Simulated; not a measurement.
# Mg8Pt4Cs4, r2SCAN: a self-consistent calculation at fixed positions

Program: an electronic-structure code (development build), plane waves with its own PAW datasets. The cell is a known structure type with other elements put in, at an estimated volume. It was generated, and needn't be a real material.

## Input

Lengths are in Å, energies in eV and positions fractional. Keys for the starting density, mixing and convergence are left out.

```yaml
crystal:
  lattice:
    - [0.0, 9.421059, 0.0]
    - [4.646654, 0.0, 0.0]
    - [2.323327, 4.71053, -8.754158]
  atoms:
    - { symbol: Mg, position: [0.42482, 0.42482, 0.15036] }
    - { symbol: Mg, position: [0.57518, 0.57518, 0.84964] }
    - { symbol: Pt, position: [0.60165, 0.35253, 0.29494] }
    - { symbol: Pt, position: [0.10341, 0.35253, 0.29494] }
    - { symbol: Pt, position: [0.39835, 0.64747, 0.70506] }
    - { symbol: Pt, position: [0.89659, 0.64747, 0.70506] }
    - { symbol: Cs, position: [0.20244, 0.20244, 0.59512] }
    - { symbol: Cs, position: [0.79756, 0.79756, 0.40488] }
    - { symbol: Mg, position: [0.07463, 0.57463, 0.85074] }
    - { symbol: Mg, position: [0.92537, 0.42537, 0.14926] }
    - { symbol: Cs, position: [0.23683, 0.0, 0.0] }
    - { symbol: Cs, position: [0.76317, 0.0, 0.0] }
    - { symbol: Mg, position: [0.5486, 0.19925, 0.6015] }
    - { symbol: Mg, position: [0.8499, 0.19925, 0.6015] }
    - { symbol: Mg, position: [0.4514, 0.80075, 0.3985] }
    - { symbol: Mg, position: [0.1501, 0.80075, 0.3985] }
kpoints:
  mp_grid: { grid: [2, 4, 2], shift: [0.0, 0.5, 0.5] }
magnetization:
  spin_polarized: false
scf:
  occupations: { method: fermi_dirac }
  lower_state_search: "off"
hamiltonian:
  pseudopotentials: { kind: paw }
  xc: r2scan
basis:
  ecutwfc: 500
```

## Result

- Free energy: -88300.7607 eV per cell, -5518.7975 eV per atom (its zero depends on the PAW datasets)
- Energy extrapolated to zero smearing: -88300.6528 eV per cell
- Valence electrons: 188
- k-points at the start of the run: 6
- Spin: not polarised

Electrons near each atom are the smooth valence density's integral over a sphere (radii in Å: Mg 1.40, Pt 1.40, Cs 1.40). The spheres may overlap, only waves up to 11 Å⁻¹ are summed, and the values aren't ionic charges.

| Atom | Electrons |
|---|---|
| Mg 1 | 9.02 |
| Mg 2 | 9.02 |
| Pt 3 | 17.09 |
| Pt 4 | 17.09 |
| Pt 5 | 17.09 |
| Pt 6 | 17.09 |
| Cs 7 | 6.80 |
| Cs 8 | 6.80 |
| Mg 9 | 9.09 |
| Mg 10 | 9.09 |
| Cs 11 | 6.74 |
| Cs 12 | 6.74 |
| Mg 13 | 9.05 |
| Mg 14 | 9.05 |
| Mg 15 | 9.05 |
| Mg 16 | 9.05 |

Long-wave Fourier components of the smooth valence density, as its integral over the cell times exp(-iG·r), in electrons:

| h k l | d, Å | Re | Im |
|---|---|---|---|
| 0 0 1 | 8.754 | -24.4 | 0.00 |
| 1 0 0 | 8.296 | -1.38 | 0.00 |
| 1 0 1 | 8.296 | -1.38 | 0.00 |
| 1 0 -1 | 4.961 | 8.73 | 0.00 |
| 1 0 2 | 4.961 | 8.73 | 0.00 |
| 2 0 1 | 4.710 | -35.8 | 0.00 |
| 0 1 0 | 4.491 | -40.3 | 0.00 |
| 0 1 1 | 4.491 | -40.3 | 0.00 |
| 0 0 2 | 4.377 | -34.4 | 0.00 |
| 1 1 1 | 4.167 | -8.10 | 0.00 |
| 1 -1 0 | 4.167 | -8.10 | 0.00 |
| 2 0 0 | 4.148 | 24.9 | 0.00 |
| 2 0 2 | 4.148 | 24.9 | 0.00 |
| 1 1 0 | 3.763 | 8.02 | 0.00 |

This state isn't known to be the ground state.
